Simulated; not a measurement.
# Bi2Cl4Tl2S2, r2SCAN: a self-consistent calculation at fixed positions

Program: an electronic-structure code (development build), plane waves with its own PAW datasets. The cell is a known structure type with other elements put in, at an estimated volume. It was generated, and needn't be a real material.

## Input

Lengths are in Å, energies in eV and positions fractional. Keys for the starting density, mixing and convergence are left out.

```yaml
crystal:
  lattice:
    - [4.189373, 0.0, 0.0]
    - [2.094687, -6.747962, 0.0]
    - [0.0, 0.0, -9.074336]
  atoms:
    - { symbol: Bi, position: [0.2997, 0.4006, 0.75] }
    - { symbol: Bi, position: [0.7003, 0.5994, 0.25] }
    - { symbol: Cl, position: [0.35239, 0.29522, 0.43825] }
    - { symbol: Cl, position: [0.64761, 0.70478, 0.93825] }
    - { symbol: Cl, position: [0.64761, 0.70478, 0.56175] }
    - { symbol: Cl, position: [0.35239, 0.29522, 0.06175] }
    - { symbol: Tl, position: [0.0, 0.0, 0.5] }
    - { symbol: Tl, position: [0.0, 0.0, 0.0] }
    - { symbol: S, position: [0.93727, 0.12546, 0.75] }
    - { symbol: S, position: [0.06273, 0.87454, 0.25] }
kpoints:
  mp_grid: { grid: [5, 3, 2], shift: [0.5, 0.5, 0.5] }
magnetization:
  spin_polarized: false
scf:
  occupations: { method: fermi_dirac, width: 0.1237 }
  lower_state_search: "off"
hamiltonian:
  pseudopotentials: { kind: paw }
  xc: r2scan
basis:
  ecutwfc: 500
```

## Result

- Free energy: -53889.1911 eV per cell, -5388.9191 eV per atom (its zero depends on the PAW datasets)
- Energy extrapolated to zero smearing: -53889.0525 eV per cell
- Valence electrons: 96
- k-points at the start of the run: 8
- Spin: not polarised

Electrons near each atom are the smooth valence density's integral over a sphere (radii in Å: Bi 1.40, Cl 1.28, Tl 1.40, S 1.32). The spheres may overlap, only waves up to 11 Å⁻¹ are summed, and the values aren't ionic charges.

| Atom | Electrons |
|---|---|
| Bi 1 | 12.54 |
| Bi 2 | 12.54 |
| Cl 3 | 6.19 |
| Cl 4 | 6.19 |
| Cl 5 | 6.19 |
| Cl 6 | 6.19 |
| Tl 7 | 11.40 |
| Tl 8 | 11.40 |
| S 9 | 5.42 |
| S 10 | 5.42 |

Long-wave Fourier components of the smooth valence density, as its integral over the cell times exp(-iG·r), in electrons:

| h k l | d, Å | Re | Im |
|---|---|---|---|
| 0 1 0 | 6.748 | 1.98 | 0.00 |
| 0 1 1 | 5.415 | 12.1 | 0.00 |
| 0 1 -1 | 5.415 | -12.1 | 0.00 |
| 0 0 2 | 4.537 | 3.94 | 0.00 |
| 1 0 0 | 4.001 | 6.99 | 0.00 |
| 1 1 0 | 4.001 | 6.99 | 0.00 |
| 0 1 2 | 3.765 | 23.6 | 0.00 |
| 0 1 -2 | 3.765 | 23.6 | 0.00 |
| 1 0 1 | 3.661 | 9.80 | 0.00 |
| 1 0 -1 | 3.661 | -9.80 | 0.00 |
| 1 1 1 | 3.661 | -9.80 | 0.00 |
| 1 1 -1 | 3.661 | 9.80 | 0.00 |
| 0 2 0 | 3.374 | 7.09 | 0.00 |
| 0 2 1 | 3.163 | -6.77 | 0.00 |

This state isn't known to be the ground state.
